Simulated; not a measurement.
# Li4Fe2Si2O8, PBE: a self-consistent calculation at fixed positions

Program: an electronic-structure code (development build), plane waves with its own PAW datasets. The cell is strained, with displaced atoms. It was generated, and needn't be a real material.

## Input

Lengths are in Å, energies in eV and positions fractional. Keys for the starting density, mixing and convergence are left out.

```yaml
crystal:
  lattice:
    - [6.457793, 0.007437, 0.075833]
    - [0.00634, 5.270465, 0.068683]
    - [0.060063, 0.063815, 4.938031]
  atoms:
    - { symbol: Li, position: [0.246693, 0.327658, 0.026701] }
    - { symbol: Li, position: [0.262333, 0.638142, 0.466233] }
    - { symbol: Li, position: [0.769618, 0.313124, 0.030316] }
    - { symbol: Li, position: [0.748208, 0.723031, 0.497506] }
    - { symbol: Fe, position: [0.518049, 0.805031, 0.006317] }
    - { symbol: Fe, position: [0.985713, 0.164941, 0.490248] }
    - { symbol: Si, position: [0.024384, 0.766234, 0.038475] }
    - { symbol: Si, position: [0.483042, 0.189131, 0.483725] }
    - { symbol: O, position: [0.239969, 0.691145, 0.910557] }
    - { symbol: O, position: [0.290027, 0.293465, 0.41274] }
    - { symbol: O, position: [0.775571, 0.675744, 0.901264] }
    - { symbol: O, position: [0.708539, 0.27022, 0.39045] }
    - { symbol: O, position: [0.970987, 0.142524, 0.978496] }
    - { symbol: O, position: [0.502618, 0.864943, 0.43898] }
    - { symbol: O, position: [0.492374, 0.166946, 0.828551] }
    - { symbol: O, position: [0.992005, 0.814127, 0.312779] }
kpoints:
  mp_grid: { grid: [3, 4, 4], shift: [0.5, 0.5, 0.5] }
magnetization:
  spin_polarized: false
scf:
  occupations: { method: fermi_dirac }
  lower_state_search: "off"
hamiltonian:
  pseudopotentials: { kind: paw }
  xc: pbe
basis:
  ecutwfc: 420
```

## Result

- Free energy: -15593.9306 eV per cell, -974.6207 eV per atom (its zero depends on the PAW datasets)
- Energy extrapolated to zero smearing: -15593.6368 eV per cell
- Valence electrons: 100
- k-points at the start of the run: 24
- Spin: not polarised

Electrons near each atom are the smooth valence density's integral over a sphere (radii in Å: Li 1.40, Fe 1.40, Si 1.40, O 0.95). The spheres may overlap, only waves up to 11 Å⁻¹ are summed, and the values aren't ionic charges.

| Atom | Electrons |
|---|---|
| Li 1 | 3.54 |
| Li 2 | 3.52 |
| Li 3 | 4.83 |
| Li 4 | 3.90 |
| Fe 5 | 15.77 |
| Fe 6 | 15.44 |
| Si 7 | 7.21 |
| Si 8 | 8.07 |
| O 9 | 5.86 |
| O 10 | 6.04 |
| O 11 | 5.73 |
| O 12 | 5.88 |
| O 13 | 5.63 |
| O 14 | 5.76 |
| O 15 | 5.74 |
| O 16 | 6.04 |

Long-wave Fourier components of the smooth valence density, as its integral over the cell times exp(-iG·r), in electrons:

| h k l | d, Å | Re | Im |
|---|---|---|---|
| 1 0 0 | 6.456 | -1.57 | 3.38 |
| 0 1 0 | 5.269 | 14.6 | 0.38 |
| 0 0 1 | 4.936 | 1.01 | -5.30 |
| 1 1 0 | 4.086 | 0.88 | -12.2 |
| 1 -1 0 | 4.079 | 1.03 | 18.5 |
| 1 0 1 | 3.967 | -12.8 | -4.10 |
| 1 0 -1 | 3.877 | -13.6 | 6.06 |
| 0 1 1 | 3.650 | -4.77 | 20.5 |
| 0 1 -1 | 3.557 | -2.90 | 23.4 |
| 2 0 0 | 3.228 | 18.6 | 3.33 |
| 1 1 1 | 3.203 | -5.73 | -7.21 |
| 1 -1 -1 | 3.152 | -7.76 | 2.90 |
| 1 -1 1 | 3.136 | -4.94 | -1.09 |
| 1 1 -1 | 3.094 | -7.00 | 0.32 |

This state isn't known to be the ground state.
